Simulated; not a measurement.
# Se6Tl6B2, r2SCAN: a self-consistent calculation at fixed positions

Program: an electronic-structure code (development build), plane waves with its own PAW datasets. The cell is a known structure type with other elements put in, at an estimated volume, with no exact symmetry. It was generated, and needn't be a real material.

## Input

Lengths are in Å, energies in eV and positions fractional. Keys for the starting density, mixing and convergence are left out.

```yaml
crystal:
  lattice:
    - [5.64384006, -0.04692224, -0.02809222]
    - [-0.08359556, 9.91396978, -0.11455084]
    - [-1.01500475, -0.07006457, 6.79551683]
  atoms:
    - { symbol: Se, position: [0.680986, 0.243312, 0.407256] }
    - { symbol: Se, position: [0.339654, 0.762625, 0.555786] }
    - { symbol: Tl, position: [0.729621, 0.538791, 0.342812] }
    - { symbol: Tl, position: [0.251631, 0.036951, 0.653509] }
    - { symbol: Tl, position: [0.259631, 0.456234, 0.679033] }
    - { symbol: Tl, position: [0.703976, 0.951963, 0.324054] }
    - { symbol: B, position: [0.416862, 0.26901, 0.265538] }
    - { symbol: B, position: [0.582806, 0.748049, 0.753588] }
    - { symbol: Se, position: [0.202695, 0.104918, 0.169014] }
    - { symbol: Se, position: [0.737056, 0.56923, 0.819976] }
    - { symbol: Se, position: [0.74357, 0.913699, 0.860459] }
    - { symbol: Se, position: [0.254091, 0.419855, 0.193113] }
    - { symbol: Tl, position: [0.821911, 0.237025, 0.958742] }
    - { symbol: Tl, position: [0.228226, 0.740758, 0.038142] }
kpoints:
  mp_grid: { grid: [3, 2, 3], shift: [0.0, 0.5, 0.0] }
magnetization:
  spin_polarized: false
scf:
  occupations: { method: fermi_dirac }
  lower_state_search: "off"
hamiltonian:
  pseudopotentials: { kind: paw }
  xc: r2scan
basis:
  ecutwfc: 500
```

## Result

- Free energy: -101936.8427 eV per cell, -7281.2030 eV per atom (its zero depends on the PAW datasets)
- Energy extrapolated to zero smearing: -101936.8425 eV per cell
- Valence electrons: 180
- k-points at the start of the run: 9
- Spin: not polarised

Electrons near each atom are the smooth valence density's integral over a sphere (radii in Å: Se 1.40, Tl 1.40, B 1.15). The spheres may overlap, only waves up to 11 Å⁻¹ are summed, and the values aren't ionic charges.

| Atom | Electrons |
|---|---|
| Se 1 | 15.51 |
| Se 2 | 15.36 |
| Tl 3 | 11.19 |
| Tl 4 | 11.19 |
| Tl 5 | 11.17 |
| Tl 6 | 11.18 |
| B 7 | 3.66 |
| B 8 | 3.23 |
| Se 9 | 15.15 |
| Se 10 | 15.11 |
| Se 11 | 15.17 |
| Se 12 | 15.35 |
| Tl 13 | 11.21 |
| Tl 14 | 11.14 |

Long-wave Fourier components of the smooth valence density, as its integral over the cell times exp(-iG·r), in electrons:

| h k l | d, Å | Re | Im |
|---|---|---|---|
| 0 1 0 | 9.911 | -0.37 | -2.01 |
| 0 0 1 | 6.789 | 1.00 | -4.90 |
| 0 1 -1 | 5.662 | 29.5 | 0.21 |
| 1 0 0 | 5.577 | -14.5 | 0.04 |
| 0 1 1 | 5.541 | -25.8 | -1.67 |
| 0 2 0 | 4.955 | 9.33 | 0.37 |
| 1 -1 0 | 4.902 | -0.07 | 9.83 |
| 1 1 0 | 4.819 | 5.43 | -7.11 |
| 1 0 -1 | 4.674 | 29.6 | 3.54 |
| 1 -1 -1 | 4.229 | 17.5 | 7.85 |
| 1 1 -1 | 4.226 | -20.3 | 4.28 |
| 0 2 -1 | 4.048 | 2.58 | -7.85 |
| 1 0 1 | 4.018 | 9.10 | 2.80 |
| 0 2 1 | 3.959 | 0.51 | 3.27 |

This state isn't known to be the ground state.
